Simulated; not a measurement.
# Sn2, PBE: a self-consistent calculation at fixed positions

Program: an electronic-structure code (development build), plane waves with its own PAW datasets. The system is an isolated atom, molecule or cluster in a periodic box.

## Input

Lengths are in Å, energies in eV and positions fractional. Keys for the starting density, mixing and convergence are left out.

```yaml
crystal:
  lattice:
    - [10.523872, 0.0, 0.0]
    - [0.0, 11.351098, 0.0]
    - [0.0, 0.0, 9.926767]
  atoms:
    - { symbol: Sn, position: [0.443116, 0.185355, 0.248449] }
    - { symbol: Sn, position: [0.28644, 0.942659, 0.192015] }
kpoints:
  mp_grid: { grid: [1, 1, 1], shift: [0.0, 0.0, 0.0] }
magnetization:
  spin_polarized: false
scf:
  occupations: { method: fermi_dirac }
  lower_state_search: "off"
hamiltonian:
  pseudopotentials: { kind: paw }
  xc: pbe
basis:
  ecutwfc: 420
```

## Result

- Free energy: -12044.1040 eV per cell, -6022.0520 eV per atom (its zero depends on the PAW datasets)
- Energy extrapolated to zero smearing: -12043.9538 eV per cell
- Valence electrons: 28
- k-points at the start of the run: 1
- Spin: not polarised

Electrons near each atom are the smooth valence density's integral over a sphere (radii in Å: Sn 1.40). The spheres may overlap, only waves up to 11 Å⁻¹ are summed, and the values aren't ionic charges.

| Atom | Electrons |
|---|---|
| Sn 1 | 11.97 |
| Sn 2 | 11.97 |

Long-wave Fourier components of the smooth valence density, as its integral over the cell times exp(-iG·r), in electrons:

| h k l | d, Å | Re | Im |
|---|---|---|---|
| 0 1 0 | 11.351 | 17.7 | -7.53 |
| 1 0 0 | 10.524 | -15.4 | -17.5 |
| 0 0 1 | 9.927 | 4.81 | -25.4 |
| 1 1 0 | 7.717 | -7.09 | -3.40 |
| 1 -1 0 | 7.717 | -7.64 | -23.1 |
| 0 1 1 | 7.472 | -3.16 | -14.4 |
| 0 1 -1 | 7.472 | 11.6 | 17.4 |
| 1 0 1 | 7.221 | -16.8 | 9.94 |
| 1 0 -1 | 7.221 | 14.6 | -18.7 |
| 1 1 1 | 6.093 | -1.98 | 2.69 |
| 1 1 -1 | 6.093 | 2.90 | -10.9 |
| 1 -1 1 | 6.093 | -23.6 | 3.13 |
| 1 -1 -1 | 6.093 | 18.8 | -10.4 |
| 0 2 0 | 5.676 | 0.79 | -0.82 |

This state isn't known to be the ground state.
